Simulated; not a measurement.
# S8Nd4Cu4, r2SCAN: a self-consistent calculation at fixed positions

Program: an electronic-structure code (development build), plane waves with its own PAW datasets. The cell is a known structure type with other elements put in, at an estimated volume. It was generated, and needn't be a real material.

## Input

Lengths are in Å, energies in eV and positions fractional. Keys for the starting density, mixing and convergence are left out.

```yaml
crystal:
  lattice:
    - [6.492207, 0.0, 0.0]
    - [0.0, 7.195221, 0.0]
    - [-0.882436, 0.0, 6.827002]
  atoms:
    - { symbol: S, position: [0.4027, 0.6106, 0.71959] }
    - { symbol: S, position: [0.5973, 0.1106, 0.78041] }
    - { symbol: S, position: [0.5973, 0.3894, 0.28041] }
    - { symbol: S, position: [0.4027, 0.8894, 0.21959] }
    - { symbol: Nd, position: [0.807, 0.04801, 0.19902] }
    - { symbol: Nd, position: [0.193, 0.54801, 0.30098] }
    - { symbol: Nd, position: [0.193, 0.95199, 0.80098] }
    - { symbol: Nd, position: [0.807, 0.45199, 0.69902] }
    - { symbol: Cu, position: [0.4252, 0.1614, 0.4489] }
    - { symbol: Cu, position: [0.5748, 0.6614, 0.0511] }
    - { symbol: Cu, position: [0.5748, 0.8386, 0.5511] }
    - { symbol: Cu, position: [0.4252, 0.3386, 0.9489] }
    - { symbol: S, position: [0.08004, 0.22589, 0.49993] }
    - { symbol: S, position: [0.91996, 0.72589, 7.0e-05] }
    - { symbol: S, position: [0.91996, 0.77411, 0.50007] }
    - { symbol: S, position: [0.08004, 0.27411, 0.99993] }
kpoints:
  mp_grid: { grid: [3, 3, 3], shift: [0.5, 0.5, 0.5] }
magnetization:
  spin_polarized: false
scf:
  occupations: { method: gaussian, width: 0.0174 }
  lower_state_search: standard
hamiltonian:
  pseudopotentials: { kind: paw }
  xc: r2scan
basis:
  ecutwfc: 500
```

## Result

- Free energy: -63165.5162 eV per cell, -3947.8448 eV per atom (its zero depends on the PAW datasets)
- Energy extrapolated to zero smearing: -63165.5098 eV per cell
- Valence electrons: 180
- k-points at the start of the run: 10
- Spin: not polarised

Electrons near each atom are the smooth valence density's integral over a sphere (radii in Å: S 1.32, Nd 1.40, Cu 1.40). The spheres may overlap, only waves up to 11 Å⁻¹ are summed, and the values aren't ionic charges.

| Atom | Electrons |
|---|---|
| S 1 | 5.44 |
| S 2 | 5.44 |
| S 3 | 5.44 |
| S 4 | 5.44 |
| Nd 5 | 11.46 |
| Nd 6 | 11.46 |
| Nd 7 | 11.46 |
| Nd 8 | 11.46 |
| Cu 9 | 18.60 |
| Cu 10 | 18.60 |
| Cu 11 | 18.60 |
| Cu 12 | 18.60 |
| S 13 | 5.46 |
| S 14 | 5.46 |
| S 15 | 5.46 |
| S 16 | 5.46 |

Long-wave Fourier components of the smooth valence density, as its integral over the cell times exp(-iG·r), in electrons:

| h k l | d, Å | Re | Im |
|---|---|---|---|
| 1 0 0 | 6.439 | -46.0 | 0.00 |
| 0 1 1 | 4.952 | -22.0 | 0.00 |
| 0 1 -1 | 4.952 | -22.0 | 0.00 |
| 1 1 0 | 4.798 | -17.0 | 0.00 |
| 1 -1 0 | 4.798 | 17.0 | 0.00 |
| 1 1 -1 | 4.115 | 10.3 | 0.00 |
| 1 -1 -1 | 4.115 | 10.3 | 0.00 |
| 1 1 1 | 3.760 | 45.2 | 0.00 |
| 1 -1 1 | 3.760 | 45.2 | 0.00 |
| 0 2 0 | 3.598 | -12.3 | 0.00 |
| 0 0 2 | 3.413 | 26.0 | 0.00 |
| 2 0 0 | 3.219 | 24.6 | 0.00 |
| 1 0 -2 | 3.190 | -60.6 | 0.00 |
| 0 2 1 | 3.183 | -20.7 | 0.00 |

This state isn't known to be the ground state.
